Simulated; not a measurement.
# K2Er2S4, PBE: a self-consistent calculation at fixed positions

Program: an electronic-structure code (development build), plane waves with its own PAW datasets. The cell matches entry 2020014 of the Crystallography Open Database, at 0.968 times its volume per atom.

## Input

Lengths are in Å, energies in eV and positions fractional. Keys for the starting density, mixing and convergence are left out.

```yaml
crystal:
  lattice:
    - [1.97538463, -1.14049463, 14.42136137]
    - [-1.97538463, 1.14048474, 7.21068068]
    - [1.97538463, 3.42146411, 0.0]
  atoms:
    - { symbol: K, position: [0.0, 0.0, 0.0] }
    - { symbol: K, position: [0.5, 0.0, 0.5] }
    - { symbol: Er, position: [0.0, 0.5, 0.5], spin: 3.0 }
    - { symbol: Er, position: [0.5, 0.5, 0.0], spin: -3.0 }
    - { symbol: S, position: [0.23407, 0.23407, 0.0] }
    - { symbol: S, position: [0.73407, 0.23407, 0.5] }
    - { symbol: S, position: [0.26593, 0.76593, 0.5] }
    - { symbol: S, position: [0.76593, 0.76593, 0.0] }
kpoints:
  mp_grid: { grid: [3, 5, 5], shift: [0.0, 0.5, 0.5] }
magnetization:
  spin_polarized: true
scf:
  occupations: { method: cold, width: 0.0263 }
hamiltonian:
  pseudopotentials: { kind: paw }
  xc: pbe
basis:
  ecutwfc: 420
```

## Result

- Free energy: -30872.4045 eV per cell, -3859.0506 eV per atom (its zero depends on the PAW datasets)
- Energy extrapolated to zero smearing: -30872.4045 eV per cell
- Valence electrons: 86
- k-points at the start of the run: 38 (the crystal's symmetry wasn't imposed)
- Spin: collinear
- Total spin moment of the cell: about 0.0 μB

Electrons near each atom are the smooth valence density's integral over a sphere (radii in Å: K 1.40, Er 1.40, S 1.32). The spheres may overlap, only waves up to 11 Å⁻¹ are summed, and the values aren't ionic charges. The spin moments are the program's own, from other spheres that don't overlap.

| Atom | Electrons | Spin moment, μB |
|---|---|---|
| K 1 | 7.88 | 0.00 |
| K 2 | 7.88 | 0.00 |
| Er 3 | 19.90 | 2.80 |
| Er 4 | 19.90 | -2.80 |
| S 5 | 5.42 | 0.02 |
| S 6 | 5.42 | -0.02 |
| S 7 | 5.42 | -0.02 |
| S 8 | 5.42 | 0.02 |

Long-wave Fourier components of the smooth valence density, as its integral over the cell times exp(-iG·r), in electrons:

| h k l | d, Å | Re | Im |
|---|---|---|---|
| 2 1 0 | 7.211 | -30.6 | 0.00 |
| 4 2 0 | 3.605 | 32.0 | 0.00 |
| 1 0 1 | 3.380 | -18.4 | 0.00 |
| 0 1 0 | 3.380 | -18.4 | 0.00 |
| 1 0 -1 | 3.380 | -18.4 | 0.00 |
| 2 0 0 | 3.262 | 29.1 | 0.00 |
| 1 1 -1 | 3.262 | 29.1 | 0.00 |
| 1 1 1 | 3.262 | 29.1 | 0.00 |
| 3 1 1 | 2.891 | 47.2 | 0.00 |
| 2 2 0 | 2.891 | 47.2 | 0.00 |
| 3 1 -1 | 2.891 | 47.2 | 0.00 |
| 4 1 0 | 2.684 | -13.5 | 0.00 |
| 3 2 -1 | 2.684 | -13.5 | 0.00 |
| 3 2 1 | 2.684 | -13.5 | 0.00 |

This state isn't known to be the ground state. An open f shell has many self-consistent states, and a run often ends in a higher one.
